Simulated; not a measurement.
# CrCl6Mg, r2SCAN +U: a self-consistent calculation at fixed positions

Program: an electronic-structure code (development build), plane waves with its own PAW datasets. The cell is a known structure type with other elements put in, then strained and with its atoms displaced. It was generated, and needn't be a real material.

## Input

Lengths are in Å, energies in eV and positions fractional. Keys for the starting density, mixing and convergence are left out.

```yaml
crystal:
  lattice:
    - [6.299955, 0.002339, -0.00677]
    - [-3.147952, 5.446813, 0.000371]
    - [-0.007176, -3.634979, 5.423345]
  atoms:
    - { symbol: Cr, position: [0.009128, 0.99877, 0.002636], spin: 3.0 }
    - { symbol: Cl, position: [0.21904, 0.887443, 0.754719], spin: 0.0 }
    - { symbol: Cl, position: [0.844906, 0.085202, 0.770208], spin: 0.0 }
    - { symbol: Cl, position: [0.671419, 0.499119, 0.755289], spin: 0.0 }
    - { symbol: Cl, position: [0.717851, 0.068183, 0.208182], spin: 0.0 }
    - { symbol: Cl, position: [0.149836, 0.879464, 0.254011], spin: 0.0 }
    - { symbol: Cl, position: [0.350084, 0.486657, 0.230781], spin: 0.0 }
    - { symbol: Mg, position: [0.540763, 0.037721, 0.524239], spin: 0.0 }
kpoints:
  mp_grid: { grid: [4, 4, 4], shift: [0.0, 0.5, 0.5] }
magnetization:
  spin_polarized: true
  magnetic_field: 10.43
scf:
  occupations: { method: cold, width: 0.0384 }
hamiltonian:
  pseudopotentials: { kind: paw }
  xc: r2scan
  hubbard:
    projectors: all-electron-ortho-atomic
    sites: [{ species: Cr, l: d, u_eff: 2.65 }]
basis:
  ecutwfc: 500
```

## Result

- Free energy: -11818.8392 eV per cell, -1477.3549 eV per atom (its zero depends on the PAW datasets)
- Energy extrapolated to zero smearing: -11818.8389 eV per cell
- Valence electrons: 66
- k-points at the start of the run: 32
- Spin: collinear
- Total spin moment of the cell: about 2.0 μB

Electrons near each atom are the smooth valence density's integral over a sphere (radii in Å: Cr 1.40, Cl 1.28, Mg 1.40). The spheres may overlap, only waves up to 11 Å⁻¹ are summed, and the values aren't ionic charges. The spin moments are the program's own, from other spheres that don't overlap.

| Atom | Electrons | Spin moment, μB |
|---|---|---|
| Cr 1 | 13.49 | 2.58 |
| Cl 2 | 6.28 | -0.13 |
| Cl 3 | 6.32 | -0.08 |
| Cl 4 | 6.33 | -0.08 |
| Cl 5 | 6.25 | -0.14 |
| Cl 6 | 6.19 | -0.21 |
| Cl 7 | 6.22 | -0.16 |
| Mg 8 | 9.31 | 0.00 |

Eigenvalues of the Hubbard occupation matrices (spin up; spin down):

- Cr 1 3d: 0.38 0.41 0.94 0.96 0.98; 0.08 0.09 0.09 0.24 0.27

Long-wave Fourier components of the smooth valence density, as its integral over the cell times exp(-iG·r), in electrons:

| h k l | d, Å | Re | Im |
|---|---|---|---|
| 0 0 1 | 5.421 | 6.54 | 1.31 |
| 1 -1 0 | 5.171 | 3.15 | -1.63 |
| 1 0 0 | 5.169 | 3.98 | 2.02 |
| 0 1 -1 | 5.168 | 4.04 | 0.04 |
| 1 0 -1 | 4.536 | 26.0 | -2.28 |
| 1 -1 1 | 4.526 | 25.5 | 0.24 |
| 0 1 0 | 4.524 | 25.5 | -0.24 |
| 1 -1 -1 | 3.261 | 11.5 | 1.67 |
| 0 1 -2 | 3.260 | 13.1 | -0.74 |
| 1 0 1 | 3.256 | 10.6 | -0.74 |
| 2 -1 0 | 3.150 | 6.97 | -4.76 |
| 1 1 -1 | 3.147 | 7.20 | -3.14 |
| 1 -2 1 | 3.146 | 6.64 | 2.16 |
| 1 0 -2 | 2.797 | 1.15 | -1.71 |

This state isn't known to be the ground state.
